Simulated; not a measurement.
# Mn2Se4Cs4, r2SCAN: a self-consistent calculation at fixed positions

Program: an electronic-structure code (development build), plane waves with its own PAW datasets. The cell is strained, with displaced atoms. It was generated, and needn't be a real material.

## Input

Lengths are in Å, energies in eV and positions fractional. Keys for the starting density, mixing and convergence are left out.

```yaml
crystal:
  lattice:
    - [-0.059762, 0.116437, 6.654345]
    - [7.645491, 0.06645, -0.067854]
    - [3.915334, 6.989484, -3.236344]
  atoms:
    - { symbol: Mn, position: [0.251041, 0.968604, 0.993286] }
    - { symbol: Mn, position: [0.754135, 0.987766, 0.028003] }
    - { symbol: Se, position: [0.936041, 0.258636, 0.823167] }
    - { symbol: Se, position: [0.070978, 0.699213, 0.198017] }
    - { symbol: Se, position: [0.595891, 0.096462, 0.180316] }
    - { symbol: Se, position: [0.36964, 0.958516, 0.78391] }
    - { symbol: Cs, position: [0.149125, 0.198481, 0.313261] }
    - { symbol: Cs, position: [0.847064, 0.788188, 0.692618] }
    - { symbol: Cs, position: [0.391493, 0.462044, 0.710658] }
    - { symbol: Cs, position: [0.61087, 0.50455, 0.309749] }
kpoints:
  mp_grid: { grid: [3, 3, 3], shift: [0.0, 0.5, 0.0] }
magnetization:
  spin_polarized: false
scf:
  occupations: { method: fermi_dirac }
  lower_state_search: "off"
hamiltonian:
  pseudopotentials: { kind: paw }
  xc: r2scan
basis:
  ecutwfc: 500
```

## Result

- Free energy: -52469.1822 eV per cell, -5246.9182 eV per atom (its zero depends on the PAW datasets)
- Energy extrapolated to zero smearing: -52468.9752 eV per cell
- Valence electrons: 130
- k-points at the start of the run: 14
- Spin: not polarised

Electrons near each atom are the smooth valence density's integral over a sphere (radii in Å: Mn 1.40, Se 1.40, Cs 1.40). The spheres may overlap, only waves up to 11 Å⁻¹ are summed, and the values aren't ionic charges.

| Atom | Electrons |
|---|---|
| Mn 1 | 14.34 |
| Mn 2 | 14.23 |
| Se 3 | 15.04 |
| Se 4 | 15.05 |
| Se 5 | 15.09 |
| Se 6 | 15.15 |
| Cs 7 | 6.71 |
| Cs 8 | 6.69 |
| Cs 9 | 6.70 |
| Cs 10 | 6.69 |

Long-wave Fourier components of the smooth valence density, as the integral over the cell of the density times exp(-iG·r), in electrons:

| h k l | d, Å | Re | Im |
|---|---|---|---|
| 0 0 1 | 7.010 | 38.9 | -1.18 |
| 0 1 1 | 6.763 | 40.9 | 3.64 |
| 0 1 0 | 6.661 | 38.4 | -2.91 |
| 1 0 0 | 6.093 | 2.42 | -2.82 |
| 1 0 -1 | 5.928 | -4.25 | 0.86 |
| 1 -1 -1 | 5.063 | -9.64 | -3.66 |
| 1 1 0 | 4.972 | -2.53 | 2.05 |
| 1 -1 0 | 4.134 | -22.8 | -5.56 |
| 1 1 1 | 4.131 | 35.3 | 1.82 |
| 1 -1 -2 | 4.076 | 20.7 | 0.26 |
| 0 1 2 | 4.020 | 30.2 | -1.36 |
| 1 1 -1 | 3.984 | -33.1 | 1.97 |
| 0 1 -1 | 3.956 | 24.3 | -4.32 |
| 1 0 1 | 3.889 | 10.1 | 1.44 |

This state isn't known to be the ground state. Spin polarisation was switched off, and a magnetic state may lie much lower.
